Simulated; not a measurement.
# La4Bi2Fe4, a composed functional: a self-consistent calculation at fixed positions

Program: an electronic-structure code (development build), plane waves with its own PAW datasets. The cell is a known structure type with other elements put in, at an estimated volume. It was generated, and needn't be a real material.

## Input

Lengths are in Å, energies in eV and positions fractional. Keys for the starting density, mixing and convergence are left out.

```yaml
crystal:
  lattice:
    - [3.936265, 0.0, 0.0]
    - [-1.968132, 3.408908, 0.0]
    - [0.0, 0.0, 17.261474]
  atoms:
    - { symbol: La, position: [0.0, 0.0, 0.39078] }
    - { symbol: La, position: [0.0, 0.0, 0.89078] }
    - { symbol: La, position: [0.0, 0.0, 0.10922] }
    - { symbol: La, position: [0.0, 0.0, 0.60922] }
    - { symbol: Bi, position: [0.6667, 0.3333, 0.25] }
    - { symbol: Bi, position: [0.3334, 0.6667, 0.75] }
    - { symbol: Fe, position: [0.6667, 0.3333, 0.50262] }
    - { symbol: Fe, position: [0.3334, 0.6667, 0.00262] }
    - { symbol: Fe, position: [0.6667, 0.3333, 0.99738] }
    - { symbol: Fe, position: [0.3333, 0.6666, 0.49738] }
kpoints:
  mp_grid: { grid: [3, 3, 1], shift: [0, 0, 0] }
magnetization:
  spin_polarized: false
scf:
  occupations: { method: fermi_dirac }
hamiltonian:
  pseudopotentials: { kind: paw }
  xc: { preset: r2scan0, exx: 0.098 }
basis:
  ecutwfc: 500
```

## Result

The hybrid ran on the mesh above. Its free energy and density were then corrected to a 5×5×1 mesh, by adding the change that an r2SCAN run showed between the two meshes.

- Free energy: -67815.0623 eV per cell, -6781.5062 eV per atom (its zero depends on the PAW datasets)
- Valence electrons: 138
- k-points at the start of the run: 5
- Spin: not polarised

Electrons near each atom are the smooth valence density's integral over a sphere (radii in Å: La 1.40, Bi 1.40, Fe 1.40). The spheres may overlap, only waves up to 11 Å⁻¹ are summed, and the values aren't ionic charges.

| Atom | Electrons |
|---|---|
| La 1 | 8.30 |
| La 2 | 8.30 |
| La 3 | 8.30 |
| La 4 | 8.30 |
| Bi 5 | 13.00 |
| Bi 6 | 13.00 |
| Fe 7 | 16.17 |
| Fe 8 | 16.18 |
| Fe 9 | 16.18 |
| Fe 10 | 16.17 |

Long-wave Fourier components of the smooth valence density, as its integral over the cell times exp(-iG·r), in electrons:

| h k l | d, Å | Re | Im |
|---|---|---|---|
| 0 0 2 | 8.631 | 41.3 | 0.00 |
| 0 0 4 | 4.315 | 52.1 | 0.00 |
| 0 1 0 | 3.409 | -14.0 | 0.00 |
| 1 0 0 | 3.409 | -14.1 | 0.01 |
| 1 -1 0 | 3.409 | -14.1 | 0.01 |
| 0 1 1 | 3.344 | -14.7 | 0.00 |
| 0 1 -1 | 3.344 | 14.7 | 0.00 |
| 1 0 1 | 3.344 | 14.7 | 0.00 |
| 1 0 -1 | 3.344 | -14.7 | 0.01 |
| 1 -1 1 | 3.344 | -14.7 | 0.00 |
| 1 -1 -1 | 3.344 | 14.7 | 0.00 |
| 0 1 2 | 3.171 | -11.8 | 0.00 |
| 0 1 -2 | 3.171 | -11.8 | 0.00 |
| 1 0 2 | 3.171 | -11.8 | 0.00 |

This state isn't known to be the ground state.
